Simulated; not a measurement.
# Eu4O4I4, PBE: a self-consistent calculation at fixed positions

Program: an electronic-structure code (development build), plane waves with its own PAW datasets. The cell is disordered. It was generated, and needn't be a real material.

## Input

Lengths are in Å, energies in eV and positions fractional. Keys for the starting density, mixing and convergence are left out.

```yaml
crystal:
  lattice:
    - [7.165601, -1.872909, -0.223957]
    - [-0.054391, 6.953288, 0.56291]
    - [-0.333848, -1.727142, 5.956698]
  atoms:
    - { symbol: Eu, position: [0.126358, 0.844213, 0.54054] }
    - { symbol: Eu, position: [0.295507, 0.099094, 0.101026] }
    - { symbol: Eu, position: [0.255057, 0.52116, 0.867394] }
    - { symbol: Eu, position: [0.778862, 0.352562, 0.028706] }
    - { symbol: O, position: [0.931873, 0.905796, 0.917785] }
    - { symbol: O, position: [0.979348, 0.101376, 0.341729] }
    - { symbol: O, position: [0.891902, 0.77267, 0.165539] }
    - { symbol: O, position: [0.644174, 0.673341, 0.921287] }
    - { symbol: I, position: [0.41131, 0.565882, 0.381731] }
    - { symbol: I, position: [0.672609, 0.915052, 0.685794] }
    - { symbol: I, position: [0.608266, 0.304562, 0.528898] }
    - { symbol: I, position: [0.650917, 0.946122, 0.232465] }
kpoints:
  mp_grid: { grid: [3, 3, 3], shift: [0.0, 0.0, 0.0] }
magnetization:
  spin_polarized: false
scf:
  occupations: { method: fermi_dirac }
  lower_state_search: "off"
hamiltonian:
  pseudopotentials: { kind: paw }
  xc: pbe
basis:
  ecutwfc: 420
```

## Result

- Free energy: -67351.9742 eV per cell, -5612.6645 eV per atom (its zero depends on the PAW datasets)
- Energy extrapolated to zero smearing: -67350.2044 eV per cell
- Valence electrons: 160
- k-points at the start of the run: 14
- Spin: not polarised

Electrons near each atom are the smooth valence density's integral over a sphere (radii in Å: Eu 1.40, O 0.95, I 1.40). The spheres may overlap, only waves up to 11 Å⁻¹ are summed, and the values aren't ionic charges.

| Atom | Electrons |
|---|---|
| Eu 1 | 14.66 |
| Eu 2 | 14.72 |
| Eu 3 | 14.71 |
| Eu 4 | 14.69 |
| O 5 | 5.38 |
| O 6 | 5.40 |
| O 7 | 5.38 |
| O 8 | 5.44 |
| I 9 | 15.23 |
| I 10 | 15.08 |
| I 11 | 15.17 |
| I 12 | 15.07 |

Long-wave Fourier components of the smooth valence density, as its integral over the cell times exp(-iG·r), in electrons:

| h k l | d, Å | Re | Im |
|---|---|---|---|
| 1 0 0 | 7.135 | -20.4 | 13.4 |
| 0 1 0 | 6.583 | 12.6 | 8.77 |
| 0 0 1 | 6.073 | 1.64 | -9.43 |
| 1 -1 0 | 5.658 | 7.20 | 7.47 |
| 0 1 -1 | 5.018 | 3.45 | 2.14 |
| 1 0 -1 | 4.784 | 10.4 | -1.06 |
| 1 0 1 | 4.480 | 11.4 | 7.24 |
| 1 -1 1 | 4.430 | -3.22 | -3.30 |
| 1 1 0 | 4.296 | 17.8 | 21.9 |
| 0 1 1 | 4.060 | -12.0 | -16.5 |
| 1 -1 -1 | 3.899 | 5.08 | 6.26 |
| 1 1 -1 | 3.842 | -16.7 | -15.8 |
| 2 0 0 | 3.568 | -25.4 | -16.8 |
| 2 -1 0 | 3.565 | -4.97 | -27.8 |

This state isn't known to be the ground state.
